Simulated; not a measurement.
# Se6B2Tl2, PBE: a self-consistent calculation at fixed positions

Program: an electronic-structure code (development build), plane waves with its own PAW datasets. The cell is strained, with displaced atoms. It was generated, and needn't be a real material.

## Input

Lengths are in Å, energies in eV and positions fractional. Keys for the starting density, mixing and convergence are left out.

```yaml
crystal:
  lattice:
    - [-2.823255, -0.075954, 6.434418]
    - [6.191096, -0.071544, 0.033163]
    - [1.613673, 6.039836, 3.131163]
  atoms:
    - { symbol: Se, position: [0.075209, 0.077136, 0.86941] }
    - { symbol: Se, position: [0.948508, 0.455519, 0.142434] }
    - { symbol: B, position: [0.725406, 0.809928, 0.04372] }
    - { symbol: B, position: [0.767299, 0.35148, 0.946868] }
    - { symbol: Se, position: [0.500379, 0.947717, 0.100064] }
    - { symbol: Se, position: [0.613579, 0.556072, 0.895977] }
    - { symbol: Se, position: [0.693077, 0.582013, 0.343353] }
    - { symbol: Se, position: [0.041894, 0.415898, 0.682471] }
    - { symbol: Tl, position: [0.112544, 0.103499, 0.342692] }
    - { symbol: Tl, position: [0.465205, 0.95102, 0.649293] }
kpoints:
  mp_grid: { grid: [3, 4, 3], shift: [0.5, 0.0, 0.5] }
magnetization:
  spin_polarized: false
scf:
  occupations: { method: fermi_dirac }
  lower_state_search: "off"
hamiltonian:
  pseudopotentials: { kind: paw }
  xc: pbe
basis:
  ecutwfc: 420
```

## Result

- Free energy: -56016.5936 eV per cell, -5601.6594 eV per atom (its zero depends on the PAW datasets)
- Energy extrapolated to zero smearing: -56016.5926 eV per cell
- Valence electrons: 128
- k-points at the start of the run: 19
- Spin: not polarised

Electrons near each atom are the smooth valence density's integral over a sphere (radii in Å: Se 1.40, B 1.15, Tl 1.40). The spheres may overlap, only waves up to 11 Å⁻¹ are summed, and the values aren't ionic charges.

| Atom | Electrons |
|---|---|
| Se 1 | 15.09 |
| Se 2 | 14.99 |
| B 3 | 2.87 |
| B 4 | 2.87 |
| Se 5 | 15.12 |
| Se 6 | 15.20 |
| Se 7 | 14.99 |
| Se 8 | 15.10 |
| Tl 9 | 11.14 |
| Tl 10 | 11.14 |

Long-wave Fourier components of the smooth valence density, as its integral over the cell times exp(-iG·r), in electrons:

| h k l | d, Å | Re | Im |
|---|---|---|---|
| 0 0 1 | 6.110 | 20.2 | 0.51 |
| 1 0 0 | 5.782 | 7.42 | 12.5 |
| 1 0 1 | 5.625 | 8.59 | 11.8 |
| 1 -1 0 | 5.476 | 0.79 | 0.44 |
| 0 1 0 | 5.220 | -7.53 | -3.96 |
| 0 1 1 | 5.084 | 8.12 | 4.79 |
| 1 -1 1 | 4.088 | -11.8 | 1.86 |
| 1 -1 -1 | 4.068 | 10.0 | -1.58 |
| 1 1 1 | 3.609 | -1.28 | -0.74 |
| 1 0 -1 | 3.497 | -15.0 | 3.67 |
| 1 0 2 | 3.393 | -23.0 | 7.09 |
| 0 1 -1 | 3.366 | -4.32 | -1.46 |
| 2 -1 0 | 3.337 | 15.9 | 13.6 |
| 2 -1 1 | 3.311 | -15.2 | -9.41 |

This state isn't known to be the ground state.
